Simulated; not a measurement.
# ScB12, a composed functional: a self-consistent calculation at fixed positions

Program: an electronic-structure code (development build), plane waves with its own PAW datasets. The cell is strained, with displaced atoms. It was generated, and needn't be a real material.

## Input

Lengths are in Å, energies in eV and positions fractional. Keys for the starting density, mixing and convergence are left out.

```yaml
crystal:
  lattice:
    - [-0.246571, 3.57092, 3.75746]
    - [3.727783, -0.200991, 3.711879]
    - [3.660236, 3.457792, -0.133443]
  atoms:
    - { symbol: Sc, position: [0.003896, 0.997078, 0.006718] }
    - { symbol: B, position: [0.849118, 0.508332, 0.501282] }
    - { symbol: B, position: [0.828432, 0.499366, 0.164009] }
    - { symbol: B, position: [0.494412, 0.844997, 0.140198] }
    - { symbol: B, position: [0.495462, 0.841766, 0.508463] }
    - { symbol: B, position: [0.168217, 0.486318, 0.479715] }
    - { symbol: B, position: [0.488679, 0.150996, 0.510551] }
    - { symbol: B, position: [0.499278, 0.16733, 0.847513] }
    - { symbol: B, position: [0.150877, 0.502292, 0.847538] }
    - { symbol: B, position: [0.157286, 0.834201, 0.501495] }
    - { symbol: B, position: [0.489889, 0.50901, 0.829152] }
    - { symbol: B, position: [0.489818, 0.534536, 0.147231] }
    - { symbol: B, position: [0.818241, 0.146175, 0.520096] }
kpoints:
  mp_grid: { grid: [4, 4, 4], shift: [0.0, 0.0, 0.5] }
magnetization:
  spin_polarized: false
scf:
  occupations: { method: fermi_dirac }
  lower_state_search: "off"
hamiltonian:
  pseudopotentials: { kind: paw }
  xc: { exchange: { slater: 0.36, rpw86: 0.64 }, correlation: lyp }
basis:
  ecutwfc: 420
```

## Result

- Free energy: -3971.1878 eV per cell, -305.4760 eV per atom (its zero depends on the PAW datasets)
- Energy extrapolated to zero smearing: -3971.1622 eV per cell
- Valence electrons: 47
- k-points at the start of the run: 32
- Spin: not polarised

Electrons near each atom are the smooth valence density's integral over a sphere (radii in Å: Sc 1.40, B 1.15). The spheres may overlap, only waves up to 11 Å⁻¹ are summed, and the values aren't ionic charges.

| Atom | Electrons |
|---|---|
| Sc 1 | 9.57 |
| B 2 | 3.39 |
| B 3 | 3.34 |
| B 4 | 3.49 |
| B 5 | 3.47 |
| B 6 | 3.50 |
| B 7 | 3.48 |
| B 8 | 3.51 |
| B 9 | 3.30 |
| B 10 | 3.26 |
| B 11 | 3.54 |
| B 12 | 3.57 |
| B 13 | 3.28 |

Long-wave Fourier components of the smooth valence density, as its integral over the cell times exp(-iG·r), in electrons:

| h k l | d, Å | Re | Im |
|---|---|---|---|
| 1 0 0 | 4.470 | 1.99 | -0.62 |
| 0 1 0 | 4.408 | 2.50 | 0.80 |
| 0 0 1 | 4.291 | 2.67 | 0.11 |
| 1 1 1 | 4.095 | 2.73 | -0.76 |
| 0 1 1 | 3.804 | 7.01 | 0.43 |
| 1 1 0 | 3.797 | 6.51 | 0.03 |
| 1 0 1 | 3.604 | 6.05 | -0.86 |
| 1 0 -1 | 2.755 | 2.07 | 0.34 |
| 1 -1 0 | 2.735 | 1.80 | 0.14 |
| 0 1 -1 | 2.650 | 1.72 | 0.26 |
| 1 2 1 | 2.624 | 2.18 | -0.21 |
| 2 1 1 | 2.580 | 2.53 | -0.75 |
| 1 1 2 | 2.511 | 1.06 | -0.69 |
| 1 -1 -1 | 2.365 | 7.56 | 0.18 |

This state isn't known to be the ground state.
